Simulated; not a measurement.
# S4GaInCd, PBE: a self-consistent calculation at fixed positions

Program: an electronic-structure code (development build), plane waves with its own PAW datasets. The cell is strained, with displaced atoms. It was generated, and needn't be a real material.

## Input

Lengths are in Å, energies in eV and positions fractional. Keys for the starting density, mixing and convergence are left out.

```yaml
crystal:
  lattice:
    - [3.896092, 0.030666, -0.020297]
    - [-1.921488, 3.320522, 0.031541]
    - [-0.065971, 0.080291, 12.888622]
  atoms:
    - { symbol: S, position: [0.970249, 0.992669, 0.339789] }
    - { symbol: S, position: [0.3338, 0.685449, 0.101286] }
    - { symbol: Ga, position: [0.29445, 0.665872, 0.289058] }
    - { symbol: In, position: [0.292489, 0.652535, 0.801519] }
    - { symbol: Cd, position: [0.003359, 0.023545, 0.543863] }
    - { symbol: S, position: [0.640857, 0.328429, 0.926428] }
    - { symbol: S, position: [0.327318, 0.672668, 0.608033] }
kpoints:
  mp_grid: { grid: [5, 5, 2], shift: [0.5, 0.0, 0.5] }
magnetization:
  spin_polarized: false
scf:
  occupations: { method: fermi_dirac }
  lower_state_search: "off"
hamiltonian:
  pseudopotentials: { kind: paw }
  xc: pbe
basis:
  ecutwfc: 420
```

## Result

- Free energy: -21244.1411 eV per cell, -3034.8773 eV per atom (its zero depends on the PAW datasets)
- Energy extrapolated to zero smearing: -21244.0837 eV per cell
- Valence electrons: 70
- k-points at the start of the run: 25
- Spin: not polarised

Electrons near each atom are the smooth valence density's integral over a sphere (radii in Å: S 1.32, Ga 1.40, In 1.40, Cd 1.40). The spheres may overlap, only waves up to 11 Å⁻¹ are summed, and the values aren't ionic charges.

| Atom | Electrons |
|---|---|
| S 1 | 5.43 |
| S 2 | 4.98 |
| Ga 3 | 12.16 |
| In 4 | 11.34 |
| Cd 5 | 18.97 |
| S 6 | 5.02 |
| S 7 | 5.57 |

Long-wave Fourier components of the smooth valence density, as its integral over the cell times exp(-iG·r), in electrons:

| h k l | d, Å | Re | Im |
|---|---|---|---|
| 0 0 1 | 12.887 | -15.5 | 2.75 |
| 0 0 2 | 6.444 | -0.42 | 1.51 |
| 0 0 3 | 4.296 | -6.83 | 17.5 |
| 1 0 0 | 3.388 | 7.79 | -20.0 |
| 1 -1 0 | 3.341 | 0.80 | 17.7 |
| 0 1 0 | 3.335 | 3.70 | 15.8 |
| 1 0 -1 | 3.278 | -15.3 | 0.90 |
| 1 0 1 | 3.274 | -18.8 | 2.83 |
| 1 -1 -1 | 3.246 | -17.8 | -6.33 |
| 0 1 1 | 3.239 | -12.9 | 0.48 |
| 1 -1 1 | 3.222 | -14.4 | -1.86 |
| 0 0 4 | 3.222 | 5.63 | -30.3 |
| 0 1 -1 | 3.219 | -19.7 | -0.88 |
| 1 0 -2 | 3.002 | 10.7 | 19.0 |

This state isn't known to be the ground state.
